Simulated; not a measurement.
# Ho6I, r2SCAN: a self-consistent calculation at fixed positions

Program: an electronic-structure code (development build), plane waves with its own PAW datasets. The system is an isolated atom, molecule or cluster in a periodic box.

## Input

Lengths are in Å, energies in eV and positions fractional. Keys for the starting density, mixing and convergence are left out.

```yaml
crystal:
  lattice:
    - [14.714485, 0.0, 0.0]
    - [0.0, 14.714485, 0.0]
    - [0.0, 0.0, 14.714485]
  atoms:
    - { symbol: Ho, position: [0.5, 0.660497698, 0.3562111] }
    - { symbol: Ho, position: [0.361004837, 0.419751248, 0.3562111] }
    - { symbol: Ho, position: [0.361004837, 0.580248752, 0.6437889] }
    - { symbol: Ho, position: [0.638995163, 0.419751248, 0.3562111] }
    - { symbol: Ho, position: [0.638995163, 0.580248752, 0.6437889] }
    - { symbol: I, position: [0.5, 0.5, 0.5] }
    - { symbol: Ho, position: [0.5, 0.339502302, 0.6437889] }
kpoints:
  mp_grid: { grid: [1, 1, 1], shift: [0.0, 0.0, 0.0] }
magnetization:
  spin_polarized: false
scf:
  occupations: { method: fermi_dirac }
  lower_state_search: standard
hamiltonian:
  pseudopotentials: { kind: paw }
  xc: r2scan
total_charge: 1
basis:
  ecutwfc: 500
```

## Result

- Free energy: -75483.1305 eV per cell, -10783.3044 eV per atom (its zero depends on the PAW datasets)
- Energy extrapolated to zero smearing: -75481.7005 eV per cell
- Valence electrons: 142
- k-points at the start of the run: 1
- Spin: not polarised

Electrons near each atom are the smooth valence density's integral over a sphere (radii in Å: Ho 1.40, I 1.40). The spheres may overlap, only waves up to 11 Å⁻¹ are summed, and the values aren't ionic charges.

| Atom | Electrons |
|---|---|
| Ho 1 | 18.80 |
| Ho 2 | 18.79 |
| Ho 3 | 18.79 |
| Ho 4 | 18.79 |
| Ho 5 | 18.79 |
| I 6 | 15.26 |
| Ho 7 | 18.80 |

Long-wave Fourier components of the smooth valence density, as its integral over the cell times exp(-iG·r), in electrons:

| h k l | d, Å | Re | Im |
|---|---|---|---|
| 0 0 1 | 14.714 | -92.2 | 0.00 |
| 0 1 0 | 14.714 | -110 | 0.00 |
| 1 0 0 | 14.714 | -110 | 0.00 |
| 0 1 1 | 10.405 | 68.8 | 0.00 |
| 0 1 -1 | 10.405 | 76.0 | 0.00 |
| 1 0 1 | 10.405 | 72.4 | 0.00 |
| 1 0 -1 | 10.405 | 72.4 | 0.00 |
| 1 1 0 | 10.405 | 82.3 | 0.00 |
| 1 -1 0 | 10.405 | 82.3 | 0.00 |
| 1 1 1 | 8.495 | -62.3 | 0.00 |
| 1 1 -1 | 8.495 | -49.0 | 0.00 |
| 1 -1 1 | 8.495 | -49.0 | 0.00 |
| 1 -1 -1 | 8.495 | -62.3 | 0.00 |
| 0 0 2 | 7.357 | -10.9 | 0.00 |

This state isn't known to be the ground state.
